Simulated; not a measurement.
# Si2, PBE: a self-consistent calculation at fixed positions

Program: an electronic-structure code (development build), plane waves with its own PAW datasets. The system is an isolated atom, molecule or cluster in a periodic box.

## Input

Lengths are in Å, energies in eV and positions fractional. Keys for the starting density, mixing and convergence are left out.

```yaml
crystal:
  lattice:
    - [12.143534, 0.0, 0.0]
    - [0.0, 11.41149, 0.0]
    - [0.0, 0.0, 12.782316]
  atoms:
    - { symbol: Si, position: [0.756958, 0.025739, 0.438632] }
    - { symbol: Si, position: [0.910617, 0.974281, 0.308395] }
kpoints:
  mp_grid: { grid: [1, 1, 1], shift: [0.0, 0.0, 0.0] }
magnetization:
  spin_polarized: false
scf:
  occupations: { method: fermi_dirac }
  lower_state_search: "off"
hamiltonian:
  pseudopotentials: { kind: paw }
  xc: pbe
basis:
  ecutwfc: 420
```

## Result

- Free energy: -1265.3824 eV per cell, -632.6912 eV per atom (its zero depends on the PAW datasets)
- Energy extrapolated to zero smearing: -1265.2202 eV per cell
- Valence electrons: 8
- k-points at the start of the run: 1
- Spin: not polarised

Electrons near each atom are the smooth valence density's integral over a sphere (radii in Å: Si 1.40). The spheres may overlap, only waves up to 11 Å⁻¹ are summed, and the values aren't ionic charges.

| Atom | Electrons |
|---|---|
| Si 1 | 2.69 |
| Si 2 | 2.69 |

Long-wave Fourier components of the smooth valence density, as its integral over the cell times exp(-iG·r), in electrons:

| h k l | d, Å | Re | Im |
|---|---|---|---|
| 0 0 1 | 12.782 | -4.74 | -4.83 |
| 1 0 0 | 12.143 | 3.25 | 5.60 |
| 0 1 0 | 11.412 | 7.17 | 0.00 |
| 1 0 1 | 8.804 | 1.80 | -6.56 |
| 1 0 -1 | 8.804 | -4.08 | -1.04 |
| 0 1 1 | 8.513 | -3.94 | -4.02 |
| 0 1 -1 | 8.513 | -4.57 | 4.66 |
| 1 1 0 | 8.316 | 3.18 | 5.47 |
| 1 -1 0 | 8.316 | 2.66 | 4.58 |
| 1 1 1 | 6.971 | 1.64 | -5.97 |
| 1 1 -1 | 6.971 | -4.43 | -1.13 |
| 1 -1 1 | 6.971 | 1.60 | -5.82 |
| 1 -1 -1 | 6.971 | -2.91 | -0.74 |
| 0 0 2 | 6.391 | -0.07 | 3.99 |

This state isn't known to be the ground state.
